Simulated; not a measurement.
# AuCrS2, r2SCAN: a self-consistent calculation at fixed positions

Program: an electronic-structure code (development build), plane waves with its own PAW datasets. The cell is strained, with displaced atoms. It was generated, and needn't be a real material.

## Input

Lengths are in Å, energies in eV and positions fractional. Keys for the starting density, mixing and convergence are left out.

```yaml
crystal:
  lattice:
    - [1.729202, 2.864604, 0.015944]
    - [-1.763919, 2.884648, 0.065504]
    - [-1.854166, 1.064838, 7.286027]
  atoms:
    - { symbol: Au, position: [0.827343, 0.352101, 0.500633] }
    - { symbol: Cr, position: [0.33573, 0.343646, 0.996718] }
    - { symbol: S, position: [0.937588, 0.11341, 0.818464] }
    - { symbol: S, position: [0.729642, 0.542908, 0.181705] }
kpoints:
  mp_grid: { grid: [6, 6, 3], shift: [0.0, 0.0, 0.0] }
magnetization:
  spin_polarized: true
scf:
  occupations: { method: tetrahedron }
hamiltonian:
  pseudopotentials: { kind: paw }
  xc: r2scan
basis:
  ecutwfc: 500
```

## Result

- Free energy: -18360.7082 eV per cell, -4590.1770 eV per atom (its zero depends on the PAW datasets)
- Valence electrons: 45
- k-points at the start of the run: 56
- Spin: collinear
- Total spin moment of the cell: about 3.0 μB

Electrons near each atom are the smooth valence density's integral over a sphere (radii in Å: Au 1.40, Cr 1.40, S 1.32). The spheres may overlap, only waves up to 11 Å⁻¹ are summed, and the values aren't ionic charges. The spin moments are the program's own, from other spheres that don't overlap.

| Atom | Electrons | Spin moment, μB |
|---|---|---|
| Au 1 | 17.90 | 0.00 |
| Cr 2 | 13.58 | 2.64 |
| S 3 | 5.63 | -0.03 |
| S 4 | 5.59 | -0.03 |

Long-wave Fourier components of the smooth valence density, as its integral over the cell times exp(-iG·r), in electrons:

| h k l | d, Å | Re | Im |
|---|---|---|---|
| 0 0 1 | 7.243 | -0.16 | 0.33 |
| 0 0 2 | 3.622 | 19.5 | 0.32 |
| 0 1 1 | 2.987 | 3.93 | 5.08 |
| 1 0 0 | 2.938 | 2.63 | 5.67 |
| 1 0 -1 | 2.872 | -10.6 | -18.6 |
| 0 1 0 | 2.863 | -12.2 | -17.4 |
| 1 1 0 | 2.839 | 2.80 | -4.96 |
| 1 1 1 | 2.797 | -9.28 | 18.9 |
| 0 1 2 | 2.669 | -9.05 | -12.4 |
| 1 0 1 | 2.595 | -7.20 | -13.3 |
| 1 1 -1 | 2.512 | -5.87 | 13.5 |
| 1 0 -2 | 2.463 | -1.71 | -1.17 |
| 1 1 2 | 2.428 | -1.45 | 1.29 |
| 0 1 -1 | 2.425 | -0.49 | -1.81 |

This state isn't known to be the ground state.
